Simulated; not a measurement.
# Cl6MnNb, PBEsol: a self-consistent calculation at fixed positions

Program: an electronic-structure code (development build), plane waves with its own PAW datasets. The cell is a known structure type with other elements put in, at an estimated volume. It was generated, and needn't be a real material.

## Input

Lengths are in Å, energies in eV and positions fractional. Keys for the starting density, mixing and convergence are left out.

```yaml
crystal:
  lattice:
    - [3.48692132, 6.03951811, 0.0]
    - [-3.48692132, 6.03951811, 0.0]
    - [0.0, -4.02634541, 6.0960415]
  atoms:
    - { symbol: Cl, position: [0.3557, 0.1713, 0.2649] }
    - { symbol: Cl, position: [0.7379, 0.3557, 0.2649] }
    - { symbol: Cl, position: [0.1713, 0.7379, 0.2649] }
    - { symbol: Cl, position: [0.6443, 0.8287, 0.7351] }
    - { symbol: Cl, position: [0.2621, 0.6443, 0.7351] }
    - { symbol: Cl, position: [0.8287, 0.2621, 0.7351] }
    - { symbol: Mn, position: [0.0, 0.0, 0.0], spin: 4.5, spin_axis: [0.24275, -0.81752, -0.52223] }
    - { symbol: Nb, position: [0.5, 0.5, 0.5], spin: 1, spin_axis: [0.88203, -0.01575, -0.47093] }
kpoints:
  mp_grid: { grid: [3, 3, 3], shift: [0.0, 0.0, 0.0] }
magnetization:
  noncollinear: true
  spin_orbit: false
scf:
  occupations: { method: fermi_dirac }
hamiltonian:
  pseudopotentials: { kind: paw }
  xc: pbesol
total_charge: -2
basis:
  ecutwfc: 420
```

## Result

- Free energy: -14730.2071 eV per cell, -1841.2759 eV per atom (its zero depends on the PAW datasets)
- Energy extrapolated to zero smearing: -14730.1601 eV per cell
- Valence electrons: 72
- k-points at the start of the run: 6
- Spin: spinor wavefunctions
- Total spin moment of the cell: about (-0.1, -1.8, -0.8) μB

Electrons near each atom are the smooth valence density's integral over a sphere (radii in Å: Cl 1.28, Mn 1.40, Nb 1.40). The spheres may overlap, only waves up to 11 Å⁻¹ are summed, and the values aren't ionic charges. The spin moments are the program's own, under a smooth weight round each atom that overlaps its neighbours', so an atom can show some of a neighbour's spin and they needn't add up to the total.

| Atom | Electrons | Spin moment (x, y, z), μB |
|---|---|---|
| Cl 1 | 6.27 | 0.00, 0.03, 0.01 |
| Cl 2 | 6.27 | 0.00, 0.03, 0.01 |
| Cl 3 | 6.27 | 0.00, 0.03, 0.01 |
| Cl 4 | 6.27 | 0.00, 0.03, 0.01 |
| Cl 5 | 6.27 | 0.00, 0.03, 0.01 |
| Cl 6 | 6.27 | 0.00, 0.03, 0.01 |
| Mn 7 | 13.75 | -0.21, -3.53, -1.59 |
| Nb 8 | 11.47 | 0.08, 1.28, 0.58 |

Long-wave Fourier components of the smooth valence density, as its integral over the cell times exp(-iG·r), in electrons:

| h k l | d, Å | Re | Im |
|---|---|---|---|
| 0 0 1 | 6.096 | -0.82 | 0.00 |
| 0 1 0 | 5.735 | 0.07 | 0.00 |
| 1 0 0 | 5.735 | 0.07 | 0.00 |
| 1 1 -1 | 5.735 | 0.07 | 0.00 |
| 0 1 -1 | 5.040 | 30.3 | 0.00 |
| 1 0 -1 | 5.040 | 30.3 | 0.00 |
| 1 1 0 | 5.040 | 30.3 | 0.00 |
| 0 1 1 | 3.645 | 13.7 | 0.00 |
| 1 0 1 | 3.645 | 13.7 | 0.00 |
| 1 1 -2 | 3.645 | 13.7 | 0.00 |
| 1 -1 0 | 3.487 | 8.37 | 0.00 |
| 1 2 -1 | 3.487 | 8.37 | 0.00 |
| 2 1 -1 | 3.487 | 8.37 | 0.00 |
| 0 1 -2 | 3.129 | 4.15 | 0.00 |

This state isn't known to be the ground state.
